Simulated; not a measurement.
# Pt3Ce3Mg3, PBE: a self-consistent calculation at fixed positions

Program: an electronic-structure code (development build), plane waves with its own PAW datasets. The cell is strained, with displaced atoms. It was generated, and needn't be a real material.

## Input

Lengths are in Å, energies in eV and positions fractional. Keys for the starting density, mixing and convergence are left out.

```yaml
crystal:
  lattice:
    - [7.634556, -0.055088, 0.092966]
    - [-3.864986, 6.619133, -0.059427]
    - [0.050954, -0.008192, 4.265247]
  atoms:
    - { symbol: Pt, position: [0.040843, 0.033715, 0.003844] }
    - { symbol: Ce, position: [0.44406, 0.007364, 0.005707] }
    - { symbol: Ce, position: [0.568364, 0.577349, 0.944146] }
    - { symbol: Ce, position: [0.031927, 0.408487, 0.029091] }
    - { symbol: Mg, position: [0.79247, 0.993423, 0.549245] }
    - { symbol: Mg, position: [0.222967, 0.219475, 0.567536] }
    - { symbol: Mg, position: [0.005055, 0.744607, 0.533152] }
    - { symbol: Pt, position: [0.644591, 0.309681, 0.463021] }
    - { symbol: Pt, position: [0.319791, 0.652046, 0.518337] }
kpoints:
  mp_grid: { grid: [3, 3, 4], shift: [0.5, 0.5, 0.5] }
magnetization:
  spin_polarized: false
scf:
  occupations: { method: fermi_dirac }
  lower_state_search: "off"
hamiltonian:
  pseudopotentials: { kind: paw }
  xc: pbe
basis:
  ecutwfc: 420
```

## Result

- Free energy: -63073.5560 eV per cell, -7008.1729 eV per atom (its zero depends on the PAW datasets)
- Energy extrapolated to zero smearing: -63073.1829 eV per cell
- Valence electrons: 120
- k-points at the start of the run: 18
- Spin: not polarised

Electrons near each atom are the smooth valence density's integral over a sphere (radii in Å: Pt 1.40, Ce 1.40, Mg 1.40). The spheres may overlap, only waves up to 11 Å⁻¹ are summed, and the values aren't ionic charges.

| Atom | Electrons |
|---|---|
| Pt 1 | 17.06 |
| Ce 2 | 9.32 |
| Ce 3 | 9.31 |
| Ce 4 | 9.36 |
| Mg 5 | 9.04 |
| Mg 6 | 9.36 |
| Mg 7 | 8.95 |
| Pt 8 | 16.92 |
| Pt 9 | 16.99 |

Long-wave Fourier components of the smooth valence density, as its integral over the cell times exp(-iG·r), in electrons:

| h k l | d, Å | Re | Im |
|---|---|---|---|
| 1 -1 0 | 6.647 | 5.11 | 2.37 |
| 0 1 0 | 6.591 | 4.13 | -5.94 |
| 1 0 0 | 6.564 | 3.55 | -7.73 |
| 0 0 1 | 4.264 | -15.7 | 6.54 |
| 1 -2 0 | 3.832 | 25.7 | 2.36 |
| 2 -1 0 | 3.816 | 27.5 | -0.48 |
| 1 1 0 | 3.785 | 23.3 | 3.60 |
| 1 -1 1 | 3.627 | 8.52 | 9.24 |
| 1 0 1 | 3.607 | 13.0 | -1.45 |
| 0 1 -1 | 3.586 | 15.9 | -4.99 |
| 0 1 1 | 3.574 | 7.70 | -1.49 |
| 1 -1 -1 | 3.553 | 16.0 | -5.33 |
| 1 0 -1 | 3.546 | 6.17 | -3.30 |
| 2 -2 0 | 3.323 | 3.23 | 3.19 |

This state isn't known to be the ground state.
